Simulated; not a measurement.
# AuISn, BLYP: a self-consistent calculation at fixed positions

Program: an electronic-structure code (development build), plane waves with its own PAW datasets. The cell is a known structure type with other elements put in, then strained and with its atoms displaced. It was generated, and needn't be a real material.

## Input

Lengths are in Å, energies in eV and positions fractional. Keys for the starting density, mixing and convergence are left out.

```yaml
crystal:
  lattice:
    - [-0.024323, 3.559892, 3.5733]
    - [3.600695, -0.033111, 3.582088]
    - [3.613045, 3.581031, -0.045462]
  atoms:
    - { symbol: Au, position: [0.25512, 0.232978, 0.251583] }
    - { symbol: I, position: [0.483559, 0.495639, 0.505326] }
    - { symbol: Sn, position: [0.006896, 0.028729, 0.952636] }
kpoints:
  mp_grid: { grid: [4, 4, 4], shift: [0.0, 0.0, 0.0] }
magnetization:
  spin_polarized: false
scf:
  occupations: { method: fermi_dirac }
  lower_state_search: "off"
hamiltonian:
  pseudopotentials: { kind: paw }
  xc: blyp
basis:
  ecutwfc: 420
```

## Result

- Free energy: -26746.8683 eV per cell, -8915.6228 eV per atom (its zero depends on the PAW datasets)
- Energy extrapolated to zero smearing: -26746.8544 eV per cell
- Valence electrons: 50
- k-points at the start of the run: 36
- Spin: not polarised

Electrons near each atom are the smooth valence density's integral over a sphere (radii in Å: Au 1.40, I 1.40, Sn 1.40). The spheres may overlap, only waves up to 11 Å⁻¹ are summed, and the values aren't ionic charges.

| Atom | Electrons |
|---|---|
| Au 1 | 17.76 |
| I 2 | 15.07 |
| Sn 3 | 12.01 |

Long-wave Fourier components of the smooth valence density, as its integral over the cell times exp(-iG·r), in electrons:

| h k l | d, Å | Re | Im |
|---|---|---|---|
| 0 0 1 | 4.190 | -3.15 | -11.3 |
| 0 1 0 | 4.171 | -1.12 | -16.8 |
| 1 0 0 | 4.157 | -2.93 | -16.4 |
| 1 1 1 | 4.120 | -3.45 | 14.1 |
| 0 1 1 | 3.619 | 7.44 | -0.29 |
| 1 1 0 | 3.600 | 7.13 | -1.55 |
| 1 0 1 | 3.587 | 7.09 | 3.69 |
| 1 0 -1 | 2.565 | 25.2 | -1.36 |
| 0 1 -1 | 2.560 | 24.8 | -1.50 |
| 1 -1 0 | 2.552 | 25.4 | 0.23 |
| 1 1 2 | 2.543 | 25.0 | 3.59 |
| 1 2 1 | 2.539 | 25.2 | 2.03 |
| 2 1 1 | 2.522 | 25.1 | 2.24 |
| 0 1 2 | 2.187 | -2.59 | 10.7 |

This state isn't known to be the ground state.
